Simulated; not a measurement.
# Ca2Co2Te6, PBE: a self-consistent calculation at fixed positions

Program: an electronic-structure code (development build), plane waves with its own PAW datasets. The cell is a known structure type with other elements put in, then strained and with its atoms displaced. It was generated, and needn't be a real material.

## Input

Lengths are in Å, energies in eV and positions fractional. Keys for the starting density, mixing and convergence are left out.

```yaml
crystal:
  lattice:
    - [4.039623, -0.08284, 0.048737]
    - [2.150312, -6.49725, -0.105035]
    - [-0.113422, -0.191166, -9.611518]
  atoms:
    - { symbol: Ca, position: [0.309355, 0.480373, 0.769269] }
    - { symbol: Ca, position: [0.667447, 0.469678, 0.227923] }
    - { symbol: Co, position: [0.036041, 0.001383, 0.985977] }
    - { symbol: Co, position: [0.096423, 0.941166, 0.513493] }
    - { symbol: Te, position: [0.97845, 0.150663, 0.788193] }
    - { symbol: Te, position: [0.098435, 0.856753, 0.228921] }
    - { symbol: Te, position: [0.633859, 0.760567, 0.982912] }
    - { symbol: Te, position: [0.366965, 0.318178, 0.471158] }
    - { symbol: Te, position: [0.437267, 0.194476, 0.078708] }
    - { symbol: Te, position: [0.626947, 0.815623, 0.557882] }
kpoints:
  mp_grid: { grid: [5, 3, 2], shift: [0.5, 0.0, 0.5] }
magnetization:
  spin_polarized: false
scf:
  occupations: { method: fermi_dirac }
  lower_state_search: "off"
hamiltonian:
  pseudopotentials: { kind: paw }
  xc: pbe
basis:
  ecutwfc: 420
```

## Result

- Free energy: -55766.1423 eV per cell, -5576.6142 eV per atom (its zero depends on the PAW datasets)
- Energy extrapolated to zero smearing: -55766.0146 eV per cell
- Valence electrons: 150
- k-points at the start of the run: 15
- Spin: not polarised

Electrons near each atom are the smooth valence density's integral over a sphere (radii in Å: Ca 1.40, Co 1.39, Te 1.40). The spheres may overlap, only waves up to 11 Å⁻¹ are summed, and the values aren't ionic charges.

| Atom | Electrons |
|---|---|
| Ca 1 | 8.49 |
| Ca 2 | 8.60 |
| Co 3 | 17.52 |
| Co 4 | 17.07 |
| Te 5 | 14.44 |
| Te 6 | 14.19 |
| Te 7 | 14.23 |
| Te 8 | 14.08 |
| Te 9 | 14.27 |
| Te 10 | 14.48 |

Long-wave Fourier components of the smooth valence density, as its integral over the cell times exp(-iG·r), in electrons:

| h k l | d, Å | Re | Im |
|---|---|---|---|
| 0 0 1 | 9.604 | 7.23 | -0.33 |
| 0 1 0 | 6.448 | 36.2 | 3.35 |
| 0 1 1 | 5.457 | 13.4 | -1.72 |
| 0 1 -1 | 5.255 | 1.19 | -7.09 |
| 0 0 2 | 4.802 | 31.9 | -9.35 |
| 0 1 2 | 3.928 | 35.5 | 3.84 |
| 1 1 0 | 3.898 | 20.5 | -2.40 |
| 1 0 0 | 3.807 | 6.36 | -12.8 |
| 0 1 -2 | 3.778 | 21.9 | 15.6 |
| 1 1 -1 | 3.627 | -5.20 | -3.63 |
| 1 1 1 | 3.597 | 10.5 | -10.8 |
| 1 0 -1 | 3.583 | 5.64 | 2.07 |
| 1 0 1 | 3.497 | 0.99 | 16.5 |
| 0 2 0 | 3.224 | -2.41 | 22.4 |

This state isn't known to be the ground state.
